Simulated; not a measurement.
# Rb2TeCl6, r2SCAN: a self-consistent calculation at fixed positions

Program: an electronic-structure code (development build), plane waves with its own PAW datasets. The cell matches entry 1010397 of the Crystallography Open Database, at 1.006 times its volume per atom.

## Input

Lengths are in Å, energies in eV and positions fractional. Keys for the starting density, mixing and convergence are left out.

```yaml
crystal:
  lattice:
    - [0.0, 5.121612, 5.121612]
    - [5.121612, 0.0, 5.121612]
    - [5.121612, 5.121612, 0.0]
  atoms:
    - { symbol: Rb, position: [0.25, 0.25, 0.25] }
    - { symbol: Rb, position: [0.75, 0.75, 0.75] }
    - { symbol: Te, position: [0.0, 0.0, 0.0] }
    - { symbol: Cl, position: [0.76, 0.24, 0.24] }
    - { symbol: Cl, position: [0.24, 0.76, 0.24] }
    - { symbol: Cl, position: [0.24, 0.76, 0.76] }
    - { symbol: Cl, position: [0.76, 0.24, 0.76] }
    - { symbol: Cl, position: [0.24, 0.24, 0.76] }
    - { symbol: Cl, position: [0.76, 0.76, 0.24] }
kpoints:
  mp_grid: { grid: [3, 3, 3], shift: [0.0, 0.0, 0.0] }
magnetization:
  spin_polarized: false
scf:
  occupations: { method: fermi_dirac }
  lower_state_search: "off"
hamiltonian:
  pseudopotentials: { kind: paw }
  xc: r2scan
basis:
  ecutwfc: 500
```

## Result

- Free energy: -20064.9901 eV per cell, -2229.4433 eV per atom (its zero depends on the PAW datasets)
- Energy extrapolated to zero smearing: -20064.9901 eV per cell
- Valence electrons: 76
- k-points at the start of the run: 4
- Spin: not polarised

Electrons near each atom are the smooth valence density's integral over a sphere (radii in Å: Rb 1.40, Te 1.40, Cl 1.28). The spheres may overlap, only waves up to 11 Å⁻¹ are summed, and the values aren't ionic charges.

| Atom | Electrons |
|---|---|
| Rb 1 | 7.43 |
| Rb 2 | 7.43 |
| Te 3 | 14.03 |
| Cl 4 | 6.24 |
| Cl 5 | 6.24 |
| Cl 6 | 6.24 |
| Cl 7 | 6.24 |
| Cl 8 | 6.24 |
| Cl 9 | 6.24 |

Long-wave Fourier components of the smooth valence density, as its integral over the cell times exp(-iG·r), in electrons:

| h k l | d, Å | Re | Im |
|---|---|---|---|
| 0 0 1 | 5.914 | 15.5 | 0.00 |
| 0 1 0 | 5.914 | 15.5 | 0.00 |
| 1 0 0 | 5.914 | 15.5 | 0.00 |
| 1 1 1 | 5.914 | 15.5 | 0.00 |
| 0 1 1 | 5.122 | 10.8 | 0.00 |
| 1 0 1 | 5.122 | 10.8 | 0.00 |
| 1 1 0 | 5.122 | 10.8 | 0.00 |
| 0 1 -1 | 3.622 | 12.1 | 0.00 |
| 1 0 -1 | 3.622 | 12.1 | 0.00 |
| 1 1 2 | 3.622 | 12.1 | 0.00 |
| 1 2 1 | 3.622 | 12.1 | 0.00 |
| 1 -1 0 | 3.622 | 12.1 | 0.00 |
| 2 1 1 | 3.622 | 12.1 | 0.00 |
| 0 1 2 | 3.088 | 8.95 | 0.00 |

This state isn't known to be the ground state.
